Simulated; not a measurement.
# K4Sn2Ga4, a composed functional: a self-consistent calculation at fixed positions

Program: an electronic-structure code (development build), plane waves with its own PAW datasets. The cell is a known structure type with other elements put in, at an estimated volume. It was generated, and needn't be a real material.

## Input

Lengths are in Å, energies in eV and positions fractional. Keys for the starting density, mixing and convergence are left out.

```yaml
crystal:
  lattice:
    - [0.0, 0.0, 6.749144]
    - [6.792894, -3.62346, 3.374572]
    - [6.792894, 3.62346, -3.374572]
  atoms:
    - { symbol: K, position: [0.3417, 0.0125, 0.6959] }
    - { symbol: K, position: [0.6583, 0.9875, 0.3041] }
    - { symbol: K, position: [0.1583, 0.6959, 0.0125] }
    - { symbol: K, position: [0.8417, 0.3041, 0.9875] }
    - { symbol: Sn, position: [0.25, 0.5, 0.5] }
    - { symbol: Sn, position: [0.75, 0.5, 0.5] }
    - { symbol: Ga, position: [0.3189, 0.7838, 0.4216] }
    - { symbol: Ga, position: [0.6811, 0.2162, 0.5784] }
    - { symbol: Ga, position: [0.1811, 0.4216, 0.7838] }
    - { symbol: Ga, position: [0.8189, 0.5784, 0.2162] }
kpoints:
  mp_grid: { grid: [2, 2, 2], shift: [0, 0, 0] }
magnetization:
  spin_polarized: false
scf:
  occupations: { method: fermi_dirac, width: 0.1227 }
hamiltonian:
  pseudopotentials: { kind: paw }
  xc: { exchange: pbe, correlation: pbe, exx: { coeff: 0.263 } }
basis:
  ecutwfc: 420
```

## Result

The hybrid ran on the mesh above. Its free energy and density were then corrected to a 4×3×3 mesh, by adding the change that a PBE run showed between the two meshes.

- Free energy: -33343.6989 eV per cell, -3334.3699 eV per atom (its zero depends on the PAW datasets)
- Valence electrons: 116
- k-points at the start of the run: 5
- Spin: not polarised

Electrons near each atom are the smooth valence density's integral over a sphere (radii in Å: K 1.40, Sn 1.40, Ga 1.40). The spheres may overlap, only waves up to 11 Å⁻¹ are summed, and the values aren't ionic charges.

| Atom | Electrons |
|---|---|
| K 1 | 7.85 |
| K 2 | 7.85 |
| K 3 | 7.85 |
| K 4 | 7.85 |
| Sn 5 | 12.58 |
| Sn 6 | 12.58 |
| Ga 7 | 11.98 |
| Ga 8 | 11.98 |
| Ga 9 | 11.98 |
| Ga 10 | 11.98 |

Long-wave Fourier components of the smooth valence density, as its integral over the cell times exp(-iG·r), in electrons:

| h k l | d, Å | Re | Im |
|---|---|---|---|
| 0 1 1 | 6.793 | 29.9 | 0.00 |
| 0 0 1 | 6.394 | -30.2 | 0.00 |
| 0 1 0 | 6.394 | -30.2 | 0.00 |
| 1 1 1 | 3.995 | -16.3 | 0.00 |
| 1 0 -2 | 3.995 | -16.3 | 0.00 |
| 1 2 0 | 3.995 | 16.3 | 0.00 |
| 1 -1 -1 | 3.995 | 16.3 | 0.00 |
| 0 1 2 | 3.840 | -25.9 | 0.00 |
| 0 2 1 | 3.840 | -25.9 | 0.00 |
| 0 1 -1 | 3.623 | -16.8 | 0.00 |
| 0 2 2 | 3.396 | -34.2 | 0.00 |
| 2 1 -1 | 3.375 | 42.8 | 0.00 |
| 0 0 2 | 3.197 | 12.9 | 0.00 |
| 0 2 0 | 3.197 | 12.9 | 0.00 |

This state isn't known to be the ground state.
